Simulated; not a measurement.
# NbN, PBE: a self-consistent calculation at fixed positions

Program: an electronic-structure code (development build), plane waves with its own PAW datasets. The cell matches entry 1537803 of the Crystallography Open Database, at 1.067 times its volume per atom.

## Input

Lengths are in Å, energies in eV and positions fractional. Keys for the starting density, mixing and convergence are left out.

```yaml
crystal:
  lattice:
    - [0.0, 2.235432, 2.235432]
    - [2.235432, 0.0, 2.235432]
    - [2.235432, 2.235432, 0.0]
  atoms:
    - { symbol: Nb, position: [0.0, 0.0, 0.0] }
    - { symbol: "N", position: [0.5, 0.5, 0.5] }
kpoints:
  mp_grid: { grid: [7, 7, 7], shift: [0.0, 0.0, 0.0] }
magnetization:
  spin_polarized: false
scf:
  occupations: { method: cold, width: 0.0126 }
  lower_state_search: "off"
hamiltonian:
  pseudopotentials: { kind: paw }
  xc: pbe
basis:
  ecutwfc: 420
```

## Result

- Free energy: -4938.1967 eV per cell, -2469.0984 eV per atom (its zero depends on the PAW datasets)
- Energy extrapolated to zero smearing: -4938.1966 eV per cell
- Valence electrons: 18
- k-points at the start of the run: 20
- Spin: not polarised

Electrons near each atom are the smooth valence density's integral over a sphere (radii in Å: Nb 1.40, N 1.02). The spheres may overlap, only waves up to 11 Å⁻¹ are summed, and the values aren't ionic charges.

| Atom | Electrons |
|---|---|
| Nb 1 | 11.59 |
| N 2 | 5.01 |

Long-wave Fourier components of the smooth valence density, as its integral over the cell times exp(-iG·r), in electrons:

| h k l | d, Å | Re | Im |
|---|---|---|---|
| 0 0 1 | 2.581 | 2.66 | 0.00 |
| 0 1 0 | 2.581 | 2.66 | 0.00 |
| 1 0 0 | 2.581 | 2.66 | 0.00 |
| 1 1 1 | 2.581 | 2.66 | 0.00 |
| 0 1 1 | 2.235 | 6.99 | 0.00 |
| 1 0 1 | 2.235 | 6.99 | 0.00 |
| 1 1 0 | 2.235 | 6.99 | 0.00 |
| 0 1 -1 | 1.581 | 3.32 | 0.00 |
| 1 0 -1 | 1.581 | 3.32 | 0.00 |
| 1 1 2 | 1.581 | 3.32 | 0.00 |
| 1 -1 0 | 1.581 | 3.32 | 0.00 |
| 1 2 1 | 1.581 | 3.32 | 0.00 |
| 2 1 1 | 1.581 | 3.32 | 0.00 |
| 0 1 2 | 1.348 | 0.48 | 0.00 |

This state isn't known to be the ground state.
